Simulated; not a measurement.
# TmF3Rb, PBE +U: a self-consistent calculation at fixed positions

Program: an electronic-structure code (development build), plane waves with its own PAW datasets. The cell is a known structure type with other elements put in, at an estimated volume. It was generated, and needn't be a real material.

## Input

Lengths are in Å, energies in eV and positions fractional. Keys for the starting density, mixing and convergence are left out.

```yaml
crystal:
  lattice:
    - [4.7850313, 0.0, 0.0]
    - [0.0, 4.7850313, 0.0]
    - [0.0, 0.0, 4.7850313]
  atoms:
    - { symbol: Tm, position: [0.0, 0.0, 0.0], spin: 1.0 }
    - { symbol: F, position: [0.5, 0.0, 0.0] }
    - { symbol: F, position: [0.0, 0.5, 0.0] }
    - { symbol: F, position: [0.0, 0.0, 0.5] }
    - { symbol: Rb, position: [0.5, 0.5, 0.5] }
kpoints:
  mp_grid: { grid: [4, 4, 4], shift: [0.0, 0.0, 0.0] }
magnetization:
  spin_polarized: true
scf:
  occupations: { method: gaussian, width: 0.0129 }
hamiltonian:
  pseudopotentials: { kind: paw }
  xc: pbe
  hubbard:
    projectors: all-electron-ortho-atomic
    sites: [{ species: Tm, l: f, u_eff: 6.13 }]
basis:
  ecutwfc: 420
```

## Result

- Free energy: -18611.7042 eV per cell, -3722.3408 eV per atom (its zero depends on the PAW datasets)
- Energy extrapolated to zero smearing: -18611.7042 eV per cell
- Valence electrons: 53
- k-points at the start of the run: 36 (the crystal's symmetry wasn't imposed)
- Spin: collinear
- Total spin moment of the cell: about 1.0 μB

Electrons near each atom are the smooth valence density's integral over a sphere (radii in Å: Tm 1.40, F 0.96, Rb 1.40). The spheres may overlap, only waves up to 11 Å⁻¹ are summed, and the values aren't ionic charges. The spin moments are the program's own, from other spheres that don't overlap.

| Atom | Electrons | Spin moment, μB |
|---|---|---|
| Tm 1 | 20.98 | 0.99 |
| F 2 | 6.68 | 0.00 |
| F 3 | 6.68 | 0.00 |
| F 4 | 6.68 | 0.00 |
| Rb 5 | 7.41 | 0.00 |

Eigenvalues of the Hubbard occupation matrices (spin up; spin down):

- Tm 1 4f: 1.00 1.00 1.00 1.00 1.00 1.00 1.00; 0.00 1.00 1.00 1.00 1.00 1.00 1.00

Long-wave Fourier components of the smooth valence density, as its integral over the cell times exp(-iG·r), in electrons:

| h k l | d, Å | Re | Im |
|---|---|---|---|
| 0 0 1 | 4.785 | 19.5 | 0.00 |
| 0 1 0 | 4.785 | 19.5 | 0.00 |
| 1 0 0 | 4.785 | 19.5 | 0.00 |
| 0 1 1 | 3.384 | 15.9 | 0.00 |
| 0 1 -1 | 3.384 | 15.9 | 0.00 |
| 1 0 1 | 3.384 | 15.9 | 0.00 |
| 1 0 -1 | 3.384 | 15.9 | 0.00 |
| 1 1 0 | 3.384 | 15.9 | 0.00 |
| 1 -1 0 | 3.384 | 15.9 | 0.00 |
| 1 1 1 | 2.763 | -4.35 | 0.00 |
| 1 1 -1 | 2.763 | -4.34 | 0.00 |
| 1 -1 1 | 2.763 | -4.34 | 0.00 |
| 1 -1 -1 | 2.763 | -4.34 | 0.00 |
| 0 0 2 | 2.393 | 31.0 | 0.00 |

This state isn't known to be the ground state. An open f shell has many self-consistent states, and a run often ends in a higher one.
